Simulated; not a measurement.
# Ca2Al4, a composed functional: a self-consistent calculation at fixed positions

Program: an electronic-structure code (development build), plane waves with its own PAW datasets. The cell is strained, with displaced atoms. It was generated, and needn't be a real material.

## Input

Lengths are in Å, energies in eV and positions fractional. Keys for the starting density, mixing and convergence are left out.

```yaml
crystal:
  lattice:
    - [0.066688, 4.088532, 3.937273]
    - [3.962039, 0.129291, 3.87467]
    - [4.025937, 4.089827, 0.065393]
  atoms:
    - { symbol: Ca, position: [0.113136, 0.126986, 0.126823] }
    - { symbol: Ca, position: [0.888408, 0.886241, 0.851048] }
    - { symbol: Al, position: [0.518592, 0.541276, 0.435536] }
    - { symbol: Al, position: [0.034517, 0.465583, 0.515933] }
    - { symbol: Al, position: [0.498315, 0.491074, 0.980571] }
    - { symbol: Al, position: [0.44405, 0.024729, 0.505039] }
kpoints:
  mp_grid: { grid: [2, 2, 2], shift: [0, 0, 0] }
magnetization:
  spin_polarized: false
scf:
  occupations: { method: methfessel_paxton, width: 0.0827 }
hamiltonian:
  pseudopotentials: { kind: paw }
  xc: { exchange: pbesol, correlation: pbesol, exx: { coeff: 0.078 } }
basis:
  ecutwfc: 420
```

## Result

The hybrid ran on the mesh above. Its free energy and density were then corrected to a 4×4×4 mesh, by adding the change that a PBEsol run showed between the two meshes.

- Free energy: -5696.9979 eV per cell, -949.4997 eV per atom (its zero depends on the PAW datasets)
- Valence electrons: 32
- k-points at the start of the run: 8
- Spin: not polarised

Electrons near each atom are the smooth valence density's integral over a sphere (radii in Å: Ca 1.40, Al 1.40). The spheres may overlap, only waves up to 11 Å⁻¹ are summed, and the values aren't ionic charges.

| Atom | Electrons |
|---|---|
| Ca 1 | 8.54 |
| Ca 2 | 8.56 |
| Al 3 | 2.09 |
| Al 4 | 2.19 |
| Al 5 | 2.08 |
| Al 6 | 2.21 |

Long-wave Fourier components of the smooth valence density, as the integral over the cell of the density times exp(-iG·r), in electrons:

| h k l | d, Å | Re | Im |
|---|---|---|---|
| 1 1 1 | 4.661 | -7.21 | 0.13 |
| 1 0 0 | 4.561 | 8.33 | -0.77 |
| 0 0 1 | 4.560 | 6.64 | 0.47 |
| 0 1 0 | 4.465 | 7.82 | -0.71 |
| 1 0 1 | 4.021 | -0.06 | 1.04 |
| 0 1 1 | 3.959 | -0.68 | 0.38 |
| 1 1 0 | 3.872 | 1.43 | -0.74 |
| 1 1 2 | 2.869 | -10.7 | -0.62 |
| 2 1 1 | 2.835 | -10.5 | -0.67 |
| 1 -1 0 | 2.776 | 10.5 | 0.40 |
| 1 0 -1 | 2.768 | 10.1 | -0.69 |
| 1 2 1 | 2.768 | -10.3 | -0.04 |
| 0 1 -1 | 2.745 | 10.1 | -1.15 |
| 2 1 2 | 2.458 | -6.95 | -0.51 |

This state isn't known to be the ground state.
